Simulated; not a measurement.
# LiCs2F6Ga, a composed functional: a self-consistent calculation at fixed positions

Program: an electronic-structure code (development build), plane waves with its own PAW datasets. The cell is strained, with displaced atoms. It was generated, and needn't be a real material.

## Input

Lengths are in Å, energies in eV and positions fractional. Keys for the starting density, mixing and convergence are left out.

```yaml
crystal:
  lattice:
    - [3.29282, 5.470795, -0.00105]
    - [-3.389882, 5.526834, -0.146169]
    - [0.11811, -0.069178, 5.151078]
  atoms:
    - { symbol: Li, position: [0.996439, 0.998259, 0.496977] }
    - { symbol: Cs, position: [0.335664, 0.328195, 0.269335] }
    - { symbol: Cs, position: [0.668138, 0.67495, 0.727308] }
    - { symbol: F, position: [0.137537, 0.14182, 0.758014] }
    - { symbol: F, position: [0.724392, 0.140899, 0.766878] }
    - { symbol: F, position: [0.137317, 0.725342, 0.752062] }
    - { symbol: F, position: [0.273955, 0.867584, 0.2478] }
    - { symbol: F, position: [0.862841, 0.863154, 0.235807] }
    - { symbol: F, position: [0.867538, 0.268505, 0.237471] }
    - { symbol: Ga, position: [0.004232, 0.990698, 0.00226] }
kpoints:
  mp_grid: { grid: [3, 3, 4], shift: [0.0, 0.0, 0.0] }
magnetization:
  spin_polarized: false
scf:
  occupations: { method: fermi_dirac }
  lower_state_search: "off"
hamiltonian:
  pseudopotentials: { kind: paw }
  xc: { exchange: { rpbe: 0.14, slater: 0.86 }, correlation: lyp }
basis:
  ecutwfc: 420
```

## Result

- Free energy: -19575.4141 eV per cell, -1957.5414 eV per atom (its zero depends on the PAW datasets)
- Energy extrapolated to zero smearing: -19575.4141 eV per cell
- Valence electrons: 76
- k-points at the start of the run: 19
- Spin: not polarised

Electrons near each atom are the smooth valence density's integral over a sphere (radii in Å: Li 1.40, Cs 1.40, F 0.96, Ga 1.40). The spheres may overlap, only waves up to 11 Å⁻¹ are summed, and the values aren't ionic charges.

| Atom | Electrons |
|---|---|
| Li 1 | 3.57 |
| Cs 2 | 6.64 |
| Cs 3 | 6.64 |
| F 4 | 6.64 |
| F 5 | 6.64 |
| F 6 | 6.65 |
| F 7 | 6.64 |
| F 8 | 6.66 |
| F 9 | 6.65 |
| Ga 10 | 12.65 |

Long-wave Fourier components of the smooth valence density, as its integral over the cell times exp(-iG·r), in electrons:

| h k l | d, Å | Re | Im |
|---|---|---|---|
| 0 1 0 | 5.749 | 23.2 | 0.29 |
| 1 0 0 | 5.666 | 22.7 | -0.33 |
| 1 1 0 | 5.497 | 21.9 | 0.44 |
| 0 0 1 | 5.146 | 9.32 | -0.20 |
| 0 1 -1 | 3.937 | 10.8 | 0.52 |
| 1 0 1 | 3.856 | 7.94 | 0.37 |
| 1 1 -1 | 3.807 | 8.24 | 1.07 |
| 1 0 -1 | 3.765 | 10.2 | 0.91 |
| 0 1 1 | 3.739 | 8.09 | -0.91 |
| 1 1 1 | 3.708 | 9.69 | 0.26 |
| 1 -1 0 | 3.338 | 10.6 | -0.59 |
| 1 2 0 | 3.235 | 9.94 | 0.24 |
| 2 1 0 | 3.191 | 9.70 | 0.13 |
| 0 2 0 | 2.874 | -6.42 | 0.86 |

This state isn't known to be the ground state.
